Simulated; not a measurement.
# Ba2CaOsO6, a composed functional: a self-consistent calculation at fixed positions

Program: an electronic-structure code (development build), plane waves with its own PAW datasets. The cell is strained, with displaced atoms. It was generated, and needn't be a real material.

## Input

Lengths are in Å, energies in eV and positions fractional. Keys for the starting density, mixing and convergence are left out.

```yaml
crystal:
  lattice:
    - [0.013826, 4.059075, 4.046888]
    - [4.104624, -0.006369, 4.067082]
    - [4.11386, 4.088506, -0.015605]
  atoms:
    - { symbol: Ba, position: [0.257226, 0.275143, 0.239811] }
    - { symbol: Ba, position: [0.754023, 0.733133, 0.758279] }
    - { symbol: Ca, position: [0.480185, 0.506161, 0.498544] }
    - { symbol: Os, position: [0.010638, 0.992681, 0.003149] }
    - { symbol: O, position: [0.769233, 0.24271, 0.226734] }
    - { symbol: O, position: [0.214494, 0.805662, 0.222374] }
    - { symbol: O, position: [0.251601, 0.774009, 0.760931] }
    - { symbol: O, position: [0.757448, 0.24844, 0.74879] }
    - { symbol: O, position: [0.246739, 0.21899, 0.7655] }
    - { symbol: O, position: [0.773369, 0.785788, 0.214948] }
kpoints:
  mp_grid: { grid: [4, 4, 4], shift: [0.0, 0.0, 0.0] }
magnetization:
  spin_polarized: false
scf:
  occupations: { method: fermi_dirac }
  lower_state_search: "off"
hamiltonian:
  pseudopotentials: { kind: paw }
  xc: { exchange: rpbe, correlation: lyp }
basis:
  ecutwfc: 420
```

## Result

- Free energy: -28540.5273 eV per cell, -2854.0527 eV per atom (its zero depends on the PAW datasets)
- Energy extrapolated to zero smearing: -28540.4229 eV per cell
- Valence electrons: 82
- k-points at the start of the run: 36
- Spin: not polarised

Electrons near each atom are the smooth valence density's integral over a sphere (radii in Å: Ba 1.40, Ca 1.40, Os 1.40, O 0.95). The spheres may overlap, only waves up to 11 Å⁻¹ are summed, and the values aren't ionic charges.

| Atom | Electrons |
|---|---|
| Ba 1 | 7.42 |
| Ba 2 | 7.42 |
| Ca 3 | 9.06 |
| Os 4 | 16.44 |
| O 5 | 5.76 |
| O 6 | 5.91 |
| O 7 | 5.78 |
| O 8 | 5.71 |
| O 9 | 5.81 |
| O 10 | 5.82 |

Long-wave Fourier components of the smooth valence density, as its integral over the cell times exp(-iG·r), in electrons:

| h k l | d, Å | Re | Im |
|---|---|---|---|
| 0 0 1 | 4.734 | 9.02 | 0.05 |
| 0 1 0 | 4.719 | 8.14 | 0.31 |
| 1 1 1 | 4.709 | 9.07 | -1.35 |
| 1 0 0 | 4.688 | 7.36 | -1.60 |
| 0 1 1 | 4.102 | 18.1 | 0.12 |
| 1 0 1 | 4.077 | 18.3 | -1.83 |
| 1 1 0 | 4.065 | 18.5 | -0.29 |
| 1 1 2 | 2.900 | 12.0 | -0.39 |
| 0 1 -1 | 2.891 | 12.6 | 2.12 |
| 1 2 1 | 2.889 | 12.0 | -0.17 |
| 1 0 -1 | 2.886 | 12.0 | 1.94 |
| 1 -1 0 | 2.884 | 12.0 | -2.58 |
| 2 1 1 | 2.866 | 11.5 | -1.70 |
| 0 1 2 | 2.475 | 0.76 | 0.17 |

This state isn't known to be the ground state.
